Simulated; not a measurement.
# Ge8Nd4Zn4, a composed functional: a self-consistent calculation at fixed positions

Program: an electronic-structure code (development build), plane waves with its own PAW datasets. The cell is a known structure type with other elements put in, at an estimated volume. It was generated, and needn't be a real material.

## Input

Lengths are in Å, energies in eV and positions fractional. Keys for the starting density, mixing and convergence are left out.

```yaml
crystal:
  lattice:
    - [7.930161, 0.0, 0.0]
    - [0.0, 4.015683, 0.0]
    - [0.0, 0.0, 10.859209]
  atoms:
    - { symbol: Ge, position: [0.22432, 0.25, 0.06731] }
    - { symbol: Ge, position: [0.27568, 0.75, 0.56731] }
    - { symbol: Ge, position: [0.72432, 0.25, 0.43269] }
    - { symbol: Ge, position: [0.77568, 0.75, 0.93269] }
    - { symbol: Ge, position: [0.15469, 0.25, 0.68377] }
    - { symbol: Ge, position: [0.34531, 0.75, 0.18377] }
    - { symbol: Ge, position: [0.65469, 0.25, 0.81623] }
    - { symbol: Ge, position: [0.84531, 0.75, 0.31623] }
    - { symbol: Nd, position: [0.14027, 0.25, 0.36507] }
    - { symbol: Nd, position: [0.35973, 0.75, 0.86507] }
    - { symbol: Nd, position: [0.64027, 0.25, 0.13493] }
    - { symbol: Nd, position: [0.85973, 0.75, 0.63493] }
    - { symbol: Zn, position: [0.4918, 0.25, 0.6097] }
    - { symbol: Zn, position: [0.0082, 0.75, 0.1097] }
    - { symbol: Zn, position: [0.9918, 0.25, 0.8903] }
    - { symbol: Zn, position: [0.5082, 0.75, 0.3903] }
kpoints:
  mp_grid: { grid: [3, 5, 2], shift: [0.5, 0.0, 0.5] }
magnetization:
  spin_polarized: false
scf:
  occupations: { method: fermi_dirac }
  lower_state_search: "off"
hamiltonian:
  pseudopotentials: { kind: paw }
  xc:
    exchange: { pbe: { weight: 1.0, kappa: 0.496, mu: 0.106 } }
    correlation: pbe
basis:
  ecutwfc: 420
```

## Result

- Free energy: -75760.4038 eV per cell, -4735.0252 eV per atom (its zero depends on the PAW datasets)
- Energy extrapolated to zero smearing: -75759.1373 eV per cell
- Valence electrons: 216
- k-points at the start of the run: 6
- Spin: not polarised

Electrons near each atom are the smooth valence density's integral over a sphere (radii in Å: Ge 1.40, Nd 1.40, Zn 1.40). The spheres may overlap, only waves up to 11 Å⁻¹ are summed, and the values aren't ionic charges.

| Atom | Electrons |
|---|---|
| Ge 1 | 13.02 |
| Ge 2 | 13.02 |
| Ge 3 | 13.02 |
| Ge 4 | 13.02 |
| Ge 5 | 13.01 |
| Ge 6 | 13.01 |
| Ge 7 | 13.01 |
| Ge 8 | 13.01 |
| Nd 9 | 11.50 |
| Nd 10 | 11.50 |
| Nd 11 | 11.50 |
| Nd 12 | 11.50 |
| Zn 13 | 11.23 |
| Zn 14 | 11.23 |
| Zn 15 | 11.23 |
| Zn 16 | 11.23 |

Long-wave Fourier components of the smooth valence density, as its integral over the cell times exp(-iG·r), in electrons:

| h k l | d, Å | Re | Im |
|---|---|---|---|
| 1 0 1 | 6.404 | 10.1 | 0.00 |
| 1 0 -1 | 6.404 | 10.1 | 0.00 |
| 0 0 2 | 5.430 | 2.16 | 0.00 |
| 1 0 2 | 4.480 | -35.2 | 0.00 |
| 1 0 -2 | 4.480 | 35.2 | 0.00 |
| 2 0 0 | 3.965 | -26.5 | 0.00 |
| 0 1 1 | 3.766 | 20.9 | 0.00 |
| 0 1 -1 | 3.766 | -20.9 | 0.00 |
| 2 0 1 | 3.725 | 4.34 | 0.00 |
| 2 0 -1 | 3.725 | -4.34 | 0.00 |
| 1 1 1 | 3.402 | -6.77 | 0.00 |
| 1 1 -1 | 3.402 | -6.77 | 0.00 |
| 1 -1 1 | 3.402 | 6.77 | 0.00 |
| 1 -1 -1 | 3.402 | 6.77 | 0.00 |

This state isn't known to be the ground state.
